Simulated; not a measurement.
# Cl6Pb2Ce, r2SCAN +U: a self-consistent calculation at fixed positions

Program: an electronic-structure code (development build), plane waves with its own PAW datasets. The cell is a known structure type with other elements put in, at an estimated volume. It was generated, and needn't be a real material.

## Input

Lengths are in Å, energies in eV and positions fractional. Keys for the starting density, mixing and convergence are left out.

```yaml
crystal:
  lattice:
    - [7.237208, 0.0, 0.0]
    - [-3.618604, 6.26761, 0.0]
    - [0.0, 0.0, 5.846107]
  atoms:
    - { symbol: Cl, position: [0.171, 0.829, 0.259] }
    - { symbol: Cl, position: [0.171, 0.342, 0.259] }
    - { symbol: Cl, position: [0.658, 0.829, 0.259] }
    - { symbol: Cl, position: [0.829, 0.171, 0.741] }
    - { symbol: Cl, position: [0.342, 0.171, 0.741] }
    - { symbol: Cl, position: [0.829, 0.658, 0.741] }
    - { symbol: Pb, position: [0.3333, 0.6667, 0.255] }
    - { symbol: Pb, position: [0.6667, 0.3333, 0.745] }
    - { symbol: Ce, position: [0.0, 0.0, 0.0] }
kpoints:
  mp_grid: { grid: [3, 3, 3], shift: [0.0, 0.0, 0.5] }
magnetization:
  spin_polarized: false
scf:
  occupations: { method: fermi_dirac }
hamiltonian:
  pseudopotentials: { kind: paw }
  xc: r2scan
  hubbard: { projectors: atomic, sites: [{ species: Ce, l: f, u_eff: 6.55 }] }
basis:
  ecutwfc: 500
```

## Result

- Free energy: -36920.3440 eV per cell, -4102.2604 eV per atom (its zero depends on the PAW datasets)
- Energy extrapolated to zero smearing: -36920.2418 eV per cell
- Valence electrons: 82
- k-points at the start of the run: 10
- Spin: not polarised

Electrons near each atom are the smooth valence density's integral over a sphere (radii in Å: Cl 1.28, Pb 1.40, Ce 1.40). The spheres may overlap, only waves up to 11 Å⁻¹ are summed, and the values aren't ionic charges.

| Atom | Electrons |
|---|---|
| Cl 1 | 6.68 |
| Cl 2 | 6.68 |
| Cl 3 | 6.68 |
| Cl 4 | 6.68 |
| Cl 5 | 6.68 |
| Cl 6 | 6.68 |
| Pb 7 | 13.29 |
| Pb 8 | 13.29 |
| Ce 9 | 9.56 |

Eigenvalues of the Hubbard occupation matrices (for one spin):

- Ce 9 4f: 0.00 0.01 0.01 0.01 0.02 0.02 0.60

Long-wave Fourier components of the smooth valence density, as its integral over the cell times exp(-iG·r), in electrons:

| h k l | d, Å | Re | Im |
|---|---|---|---|
| 0 1 0 | 6.268 | 2.40 | 0.00 |
| 1 0 0 | 6.268 | 2.40 | 0.00 |
| 1 -1 0 | 6.268 | 2.38 | 0.00 |
| 0 0 1 | 5.846 | 6.17 | 0.00 |
| 0 1 1 | 4.275 | 33.4 | 0.00 |
| 0 1 -1 | 4.275 | -19.0 | 0.00 |
| 1 0 1 | 4.275 | -19.0 | 0.00 |
| 1 0 -1 | 4.275 | 33.4 | 0.00 |
| 1 -1 1 | 4.275 | 33.4 | 0.00 |
| 1 -1 -1 | 4.275 | -19.0 | 0.00 |
| 1 1 0 | 3.619 | 15.2 | 0.00 |
| 1 -2 0 | 3.619 | 15.2 | 0.00 |
| 2 -1 0 | 3.619 | 15.2 | 0.00 |
| 0 2 0 | 3.134 | -14.1 | 0.00 |

This state isn't known to be the ground state.
